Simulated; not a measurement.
# F6PdZn, PBE: a self-consistent calculation at fixed positions

Program: an electronic-structure code (development build), plane waves with its own PAW datasets. The cell is disordered. It was generated, and needn't be a real material.

## Input

Lengths are in Å, energies in eV and positions fractional. Keys for the starting density, mixing and convergence are left out.

```yaml
crystal:
  lattice:
    - [5.185847, 0.62354, 0.293257]
    - [-0.38044, 4.654918, -1.333043]
    - [-0.094043, 0.68395, 4.275485]
  atoms:
    - { symbol: F, position: [0.822884, 0.08697, 0.227183] }
    - { symbol: F, position: [0.804775, 0.232671, 0.824806] }
    - { symbol: F, position: [0.102933, 0.124284, 0.526872] }
    - { symbol: F, position: [0.151247, 0.9296, 0.895007] }
    - { symbol: F, position: [0.497947, 0.941045, 0.389541] }
    - { symbol: F, position: [0.456601, 0.146619, 0.01478] }
    - { symbol: Pd, position: [0.975448, 0.589688, 0.267411] }
    - { symbol: Zn, position: [0.455287, 0.468441, 0.600234] }
kpoints:
  mp_grid: { grid: [4, 4, 4], shift: [0.0, 0.0, 0.0] }
magnetization:
  spin_polarized: false
scf:
  occupations: { method: fermi_dirac }
  lower_state_search: "off"
hamiltonian:
  pseudopotentials: { kind: paw }
  xc: pbe
basis:
  ecutwfc: 420
```

## Result

- Free energy: -15124.4057 eV per cell, -1890.5507 eV per atom (its zero depends on the PAW datasets)
- Energy extrapolated to zero smearing: -15124.2196 eV per cell
- Valence electrons: 72
- k-points at the start of the run: 36
- Spin: not polarised

Electrons near each atom are the smooth valence density's integral over a sphere (radii in Å: F 0.96, Pd 1.40, Zn 1.40). The spheres may overlap, only waves up to 11 Å⁻¹ are summed, and the values aren't ionic charges.

| Atom | Electrons |
|---|---|
| F 1 | 6.47 |
| F 2 | 6.47 |
| F 3 | 6.45 |
| F 4 | 6.46 |
| F 5 | 6.49 |
| F 6 | 6.46 |
| Pd 7 | 16.64 |
| Zn 8 | 10.48 |

Long-wave Fourier components of the smooth valence density, as its integral over the cell times exp(-iG·r), in electrons:

| h k l | d, Å | Re | Im |
|---|---|---|---|
| 1 0 0 | 5.222 | 6.46 | 0.38 |
| 0 1 0 | 4.821 | 3.86 | -8.10 |
| 0 0 1 | 4.294 | -5.49 | -8.74 |
| 1 1 0 | 3.592 | 2.40 | 3.83 |
| 1 -1 0 | 3.495 | -7.40 | -7.69 |
| 0 1 -1 | 3.415 | -1.40 | -4.02 |
| 1 0 1 | 3.411 | 10.7 | -8.04 |
| 1 0 -1 | 3.230 | -2.87 | 13.9 |
| 0 1 1 | 3.032 | 17.4 | -1.29 |
| 1 -1 1 | 2.891 | -11.1 | 5.08 |
| 1 1 -1 | 2.827 | -6.69 | -16.8 |
| 1 1 1 | 2.689 | 7.78 | 24.0 |
| 2 0 0 | 2.611 | 18.4 | 7.58 |
| 1 -1 -1 | 2.560 | -9.08 | -21.3 |

This state isn't known to be the ground state.
